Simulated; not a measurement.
# Ni3In3Gd3, r2SCAN: a self-consistent calculation at fixed positions

Program: an electronic-structure code (development build), plane waves with its own PAW datasets. The cell is a known structure type with other elements put in, then strained and with its atoms displaced. It was generated, and needn't be a real material.

## Input

Lengths are in Å, energies in eV and positions fractional. Keys for the starting density, mixing and convergence are left out.

```yaml
crystal:
  lattice:
    - [7.572838, -0.072719, -0.025202]
    - [-3.849395, 6.631614, 0.059371]
    - [-0.013229, 0.02835, 3.950214]
  atoms:
    - { symbol: Ni, position: [0.328779, 0.669739, 0.008028] }
    - { symbol: Ni, position: [0.665689, 0.343395, 0.003832] }
    - { symbol: Ni, position: [0.987957, 0.009121, 0.491105] }
    - { symbol: In, position: [0.243781, 0.997212, 0.995974] }
    - { symbol: In, position: [0.735623, 0.741082, 0.965491] }
    - { symbol: In, position: [0.997978, 0.252522, 0.999918] }
    - { symbol: Gd, position: [0.577253, 0.001261, 0.458576] }
    - { symbol: Gd, position: [0.40762, 0.42774, 0.477357] }
    - { symbol: Gd, position: [0.008832, 0.561946, 0.486237] }
kpoints:
  mp_grid: { grid: [3, 3, 5], shift: [0.5, 0.0, 0.5] }
magnetization:
  spin_polarized: false
scf:
  occupations: { method: fermi_dirac }
  lower_state_search: standard
hamiltonian:
  pseudopotentials: { kind: paw }
  xc: r2scan
basis:
  ecutwfc: 500
```

## Result

- Free energy: -62389.8902 eV per cell, -6932.2100 eV per atom (its zero depends on the PAW datasets)
- Energy extrapolated to zero smearing: -62389.6392 eV per cell
- Valence electrons: 147
- k-points at the start of the run: 23
- Spin: not polarised

Electrons near each atom are the smooth valence density's integral over a sphere (radii in Å: Ni 1.38, In 1.40, Gd 1.40). The spheres may overlap, only waves up to 11 Å⁻¹ are summed, and the values aren't ionic charges.

| Atom | Electrons |
|---|---|
| Ni 1 | 17.56 |
| Ni 2 | 17.46 |
| Ni 3 | 17.51 |
| In 4 | 11.50 |
| In 5 | 11.53 |
| In 6 | 11.62 |
| Gd 7 | 15.84 |
| Gd 8 | 15.85 |
| Gd 9 | 15.84 |

Long-wave Fourier components of the smooth valence density, as its integral over the cell times exp(-iG·r), in electrons:

| h k l | d, Å | Re | Im |
|---|---|---|---|
| 1 -1 0 | 6.621 | -1.70 | 5.74 |
| 0 1 0 | 6.594 | -3.03 | -1.12 |
| 1 0 0 | 6.513 | -0.23 | -1.06 |
| 0 0 1 | 3.950 | 5.21 | -6.00 |
| 1 -2 0 | 3.833 | 21.9 | 5.23 |
| 2 -1 0 | 3.786 | 19.8 | 1.17 |
| 1 1 0 | 3.771 | 20.7 | 2.09 |
| 1 -1 -1 | 3.411 | -12.7 | -8.86 |
| 0 1 1 | 3.410 | -13.7 | 1.40 |
| 1 0 1 | 3.379 | -14.1 | 2.84 |
| 1 0 -1 | 3.375 | -11.2 | -2.33 |
| 1 -1 1 | 3.373 | -9.12 | -1.75 |
| 0 1 -1 | 3.368 | -10.0 | 2.82 |
| 2 -2 0 | 3.311 | 17.4 | 2.38 |

This state isn't known to be the ground state.
